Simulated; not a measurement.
# Si2Se2Zr2, PBE with spin-orbit coupling: a self-consistent calculation at fixed positions

Program: an electronic-structure code (development build), plane waves with its own PAW datasets. The cell is strained, with displaced atoms. It was generated, and needn't be a real material.

## Input

Lengths are in Å, energies in eV and positions fractional. Keys for the starting density, mixing and convergence are left out.

```yaml
crystal:
  lattice:
    - [3.640319, -0.045278, 0.015592]
    - [-0.045278, 3.782012, 0.046796]
    - [0.035968, 0.107951, 8.405624]
  atoms:
    - { symbol: Si, position: [0.982628, 0.984997, 0.006974] }
    - { symbol: Si, position: [0.551073, 0.407473, 0.027117] }
    - { symbol: Se, position: [0.53697, 0.981314, 0.60217] }
    - { symbol: Se, position: [0.035902, 0.453717, 0.362678] }
    - { symbol: Zr, position: [0.516255, 0.005332, 0.228538] }
    - { symbol: Zr, position: [0.984293, 0.51895, 0.77263] }
kpoints:
  mp_grid: { grid: [5, 5, 2], shift: [0.5, 0.0, 0.0] }
magnetization:
  noncollinear: true
  spin_orbit: true
scf:
  occupations: { method: fermi_dirac }
hamiltonian:
  pseudopotentials: { kind: paw_fr }
  xc: pbe
basis:
  ecutwfc: 420
```

## Result

- Free energy: -20583.2992 eV per cell, -3430.5499 eV per atom (its zero depends on the PAW datasets)
- Energy extrapolated to zero smearing: -20583.2724 eV per cell
- Valence electrons: 64
- k-points at the start of the run: 26
- Spin: spinor wavefunctions, with every site's spin moment under 0.01 μB

Electrons near each atom are the smooth valence density's integral over a sphere (radii in Å: Si 1.40, Se 1.40, Zr 1.40). The spheres may overlap, only waves up to 11 Å⁻¹ are summed, and the values aren't ionic charges.

| Atom | Electrons |
|---|---|
| Si 1 | 3.77 |
| Si 2 | 3.90 |
| Se 3 | 14.98 |
| Se 4 | 15.05 |
| Zr 5 | 10.39 |
| Zr 6 | 9.95 |

Long-wave Fourier components of the smooth valence density, as the integral over the cell of the density times exp(-iG·r), in electrons:

| h k l | d, Å | Re | Im |
|---|---|---|---|
| 0 0 1 | 8.403 | -12.1 | -3.19 |
| 0 0 2 | 4.202 | -9.72 | -0.44 |
| 0 1 0 | 3.780 | 0.89 | -2.37 |
| 1 0 0 | 3.639 | 0.00 | 2.32 |
| 0 1 1 | 3.481 | -6.47 | 2.69 |
| 0 1 -1 | 3.415 | 2.84 | -1.94 |
| 1 0 1 | 3.351 | -1.69 | -1.74 |
| 1 0 -1 | 3.329 | 5.30 | 2.56 |
| 0 1 2 | 2.846 | 8.30 | -23.0 |
| 0 0 3 | 2.801 | 9.49 | 3.86 |
| 0 1 -2 | 2.776 | 0.85 | 22.5 |
| 1 0 2 | 2.763 | 0.48 | 23.1 |
| 1 0 -2 | 2.739 | -8.82 | -22.2 |
| 1 -1 0 | 2.655 | -26.8 | 6.95 |

This state isn't known to be the ground state.
